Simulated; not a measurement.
# C3SH8, RPBE: a self-consistent calculation at fixed positions

Program: an electronic-structure code (development build), plane waves with its own PAW datasets. The system is an isolated atom, molecule or cluster in a periodic box.

## Input

Lengths are in Å, energies in eV and positions fractional. Keys for the starting density, mixing and convergence are left out.

```yaml
crystal:
  lattice:
    - [14.759425, 0.0, 0.0]
    - [0.0, 12.902082, 0.0]
    - [0.0, 0.0, 13.03065]
  atoms:
    - { symbol: C, position: [0.41327692, 0.553465787, 0.54277037] }
    - { symbol: S, position: [0.478361738, 0.606775551, 0.434318435] }
    - { symbol: C, position: [0.585145533, 0.559409799, 0.495720074] }
    - { symbol: C, position: [0.601172564, 0.436784366, 0.470685842] }
    - { symbol: H, position: [0.436745675, 0.483223014, 0.572487] }
    - { symbol: H, position: [0.409970118, 0.608087966, 0.61195479] }
    - { symbol: H, position: [0.342593386, 0.542611203, 0.518198266] }
    - { symbol: H, position: [0.590260486, 0.562139743, 0.573928902] }
    - { symbol: H, position: [0.646403293, 0.593606146, 0.457213458] }
    - { symbol: H, position: [0.595234691, 0.427351024, 0.38804521] }
    - { symbol: H, position: [0.657406614, 0.415024299, 0.499306421] }
    - { symbol: H, position: [0.549520308, 0.391912034, 0.504283544] }
kpoints:
  mp_grid: { grid: [1, 1, 1], shift: [0.0, 0.0, 0.0] }
magnetization:
  spin_polarized: false
scf:
  occupations: { method: fixed }
  lower_state_search: "off"
hamiltonian:
  pseudopotentials: { kind: paw }
  xc: rpbe
basis:
  ecutwfc: 420
```

## Result

- Free energy: -1791.1756 eV per cell, -149.2646 eV per atom (its zero depends on the PAW datasets)
- Valence electrons: 26
- k-points at the start of the run: 1
- Spin: not polarised

Electrons near each atom are the smooth valence density's integral over a sphere (radii in Å: C 1.06, S 1.32, H 0.66). The spheres may overlap, only waves up to 11 Å⁻¹ are summed, and the values aren't ionic charges.

| Atom | Electrons |
|---|---|
| C 1 | 4.46 |
| S 2 | 5.57 |
| C 3 | 4.39 |
| C 4 | 4.72 |
| H 5 | 0.94 |
| H 6 | 0.82 |
| H 7 | 0.87 |
| H 8 | 0.97 |
| H 9 | 0.85 |
| H 10 | 0.89 |
| H 11 | 1.08 |
| H 12 | 0.94 |

Long-wave Fourier components of the smooth valence density, as its integral over the cell times exp(-iG·r), in electrons:

| h k l | d, Å | Re | Im |
|---|---|---|---|
| 1 0 0 | 14.759 | -21.6 | 2.73 |
| 0 0 1 | 13.031 | -23.8 | -1.45 |
| 0 1 0 | 12.902 | -22.1 | 4.95 |
| 1 0 1 | 9.768 | 21.3 | -1.34 |
| 1 0 -1 | 9.768 | 18.2 | -4.14 |
| 1 1 0 | 9.714 | 20.3 | -6.93 |
| 1 -1 0 | 9.714 | 16.3 | 2.16 |
| 0 1 1 | 9.168 | 20.5 | -3.41 |
| 0 1 -1 | 9.168 | 20.2 | -5.29 |
| 1 1 1 | 7.788 | -20.3 | 5.38 |
| 1 1 -1 | 7.788 | -16.8 | 7.37 |
| 1 -1 1 | 7.788 | -16.1 | -2.45 |
| 1 -1 -1 | 7.788 | -13.9 | -0.78 |
| 2 0 0 | 7.380 | 11.2 | -3.66 |

This state isn't known to be the ground state.
